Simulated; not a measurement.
# AuSn2, a composed functional: a self-consistent calculation at fixed positions

Program: an electronic-structure code (development build), plane waves with its own PAW datasets. The cell is a known structure type with other elements put in, at an estimated volume. It was generated, and needn't be a real material.

## Input

Lengths are in Å, energies in eV and positions fractional. Keys for the starting density, mixing and convergence are left out.

```yaml
crystal:
  lattice:
    - [0.0, 3.438473, 3.438473]
    - [3.438473, 0.0, 3.438473]
    - [3.438473, 3.438473, 0.0]
  atoms:
    - { symbol: Au, position: [0.0, 0.0, 0.0] }
    - { symbol: Sn, position: [0.25, 0.25, 0.25] }
    - { symbol: Sn, position: [0.75, 0.75, 0.75] }
kpoints:
  mp_grid: { grid: [5, 5, 5], shift: [0.0, 0.0, 0.0] }
magnetization:
  spin_polarized: false
scf:
  occupations: { method: fermi_dirac, width: 0.0116 }
  lower_state_search: "off"
hamiltonian:
  pseudopotentials: { kind: paw }
  xc: { exchange: slater, correlation: pbe }
basis:
  ecutwfc: 420
```

## Result

- Free energy: -24417.6079 eV per cell, -8139.2026 eV per atom (its zero depends on the PAW datasets)
- Energy extrapolated to zero smearing: -24417.6072 eV per cell
- Valence electrons: 47
- k-points at the start of the run: 10
- Spin: not polarised

Electrons near each atom are the smooth valence density's integral over a sphere (radii in Å: Au 1.40, Sn 1.40). The spheres may overlap, only waves up to 11 Å⁻¹ are summed, and the values aren't ionic charges.

| Atom | Electrons |
|---|---|
| Au 1 | 17.79 |
| Sn 2 | 12.08 |
| Sn 3 | 12.08 |

Long-wave Fourier components of the smooth valence density, as the integral over the cell of the density times exp(-iG·r), in electrons:

| h k l | d, Å | Re | Im |
|---|---|---|---|
| 0 0 1 | 3.970 | 14.2 | 0.00 |
| 0 1 0 | 3.970 | 14.2 | 0.00 |
| 1 0 0 | 3.970 | 14.2 | 0.00 |
| 1 1 1 | 3.970 | 14.2 | 0.00 |
| 0 1 1 | 3.438 | -5.00 | 0.00 |
| 1 0 1 | 3.438 | -5.00 | 0.00 |
| 1 1 0 | 3.438 | -5.00 | 0.00 |
| 0 1 -1 | 2.431 | 22.5 | 0.00 |
| 1 0 -1 | 2.431 | 22.5 | 0.00 |
| 1 1 2 | 2.431 | 22.5 | 0.00 |
| 1 2 1 | 2.431 | 22.5 | 0.00 |
| 1 -1 0 | 2.431 | 22.5 | 0.00 |
| 2 1 1 | 2.431 | 22.5 | 0.00 |
| 0 2 1 | 2.074 | 7.36 | 0.00 |

This state isn't known to be the ground state.
